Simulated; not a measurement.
# F6CdTi, PBE +U: a self-consistent calculation at fixed positions

Program: an electronic-structure code (development build), plane waves with its own PAW datasets. The cell is a slab in vacuum. It was generated, and needn't be a real material.

## Input

Lengths are in Å, energies in eV and positions fractional. Keys for the starting density, mixing and convergence are left out.

```yaml
crystal:
  lattice:
    - [5.330998, 0.0, 0.0]
    - [2.693269, 5.016569, 0.0]
    - [0.0, 0.0, 20.86261604]
  atoms:
    - { symbol: F, position: [0.870027, 0.131725, 0.45373578] }
    - { symbol: F, position: [0.858349, 0.002411, 0.59257267] }
    - { symbol: F, position: [0.383986, 0.008587, 0.53252605] }
    - { symbol: F, position: [0.857042, 0.655538, 0.50530684] }
    - { symbol: F, position: [0.480005, 0.571158, 0.58192509] }
    - { symbol: F, position: [0.372636, 0.769328, 0.40742733] }
    - { symbol: Cd, position: [0.686424, 0.773966, 0.58572591] }
    - { symbol: Ti, position: [0.38482, 0.401764, 0.47970321] }
kpoints:
  mp_grid: { grid: [4, 4, 1], shift: [0.0, 0.0, 0.0] }
magnetization:
  spin_polarized: true
scf:
  occupations: { method: fermi_dirac }
hamiltonian:
  pseudopotentials: { kind: paw }
  xc: pbe
  hubbard:
    projectors: all-electron-ortho-atomic
    sites: [{ species: Ti, l: d, u_eff: 6.9 }]
efield:
  axis: 3
  dipole_correction: true
basis:
  ecutwfc: 420
```

## Result

- Free energy: -15595.1818 eV per cell, -1949.3977 eV per atom (its zero depends on the PAW datasets)
- Energy extrapolated to zero smearing: -15595.0957 eV per cell
- Valence electrons: 74
- k-points at the start of the run: 10
- Spin: collinear
- Total spin moment of the cell: about 0.1 μB

Electrons near each atom are the smooth valence density's integral over a sphere (radii in Å: F 0.96, Cd 1.40, Ti 1.40). The spheres may overlap, only waves up to 11 Å⁻¹ are summed, and the values aren't ionic charges. The spin moments are the program's own, from other spheres that don't overlap.

| Atom | Electrons | Spin moment, μB |
|---|---|---|
| F 1 | 6.51 | -0.31 |
| F 2 | 6.64 | -0.17 |
| F 3 | 6.70 | -0.14 |
| F 4 | 6.72 | -0.12 |
| F 5 | 6.69 | -0.09 |
| F 6 | 6.47 | -0.43 |
| Cd 7 | 19.59 | -0.13 |
| Ti 8 | 9.86 | 1.23 |

Eigenvalues of the Hubbard occupation matrices (spin up; spin down):

- Ti 8 3d: 0.02 0.03 0.05 0.55 0.99; 0.01 0.02 0.02 0.04 0.07

Long-wave Fourier components of the smooth valence density, as the integral over the cell of the density times exp(-iG·r), in electrons:

| h k l | d, Å | Re | Im |
|---|---|---|---|
| 0 0 1 | 20.863 | -66.8 | 11.7 |
| 0 0 2 | 10.431 | 47.8 | -19.4 |
| 0 0 3 | 6.954 | -23.1 | 20.6 |
| 0 0 4 | 5.216 | 0.31 | -15.2 |
| 0 1 0 | 5.017 | 3.90 | 20.8 |
| 0 1 1 | 4.878 | -11.1 | -14.7 |
| 0 1 -1 | 4.878 | 5.44 | -19.5 |
| 1 1 0 | 4.718 | -4.42 | -1.10 |
| 1 0 0 | 4.697 | -16.2 | 14.4 |
| 1 1 1 | 4.602 | 3.90 | -8.09 |
| 1 1 -1 | 4.602 | 5.10 | 8.61 |
| 1 0 1 | 4.582 | 3.14 | -15.1 |
| 1 0 -1 | 4.582 | 25.5 | -9.17 |
| 0 1 2 | 4.521 | 14.6 | 3.54 |

This state isn't known to be the ground state.
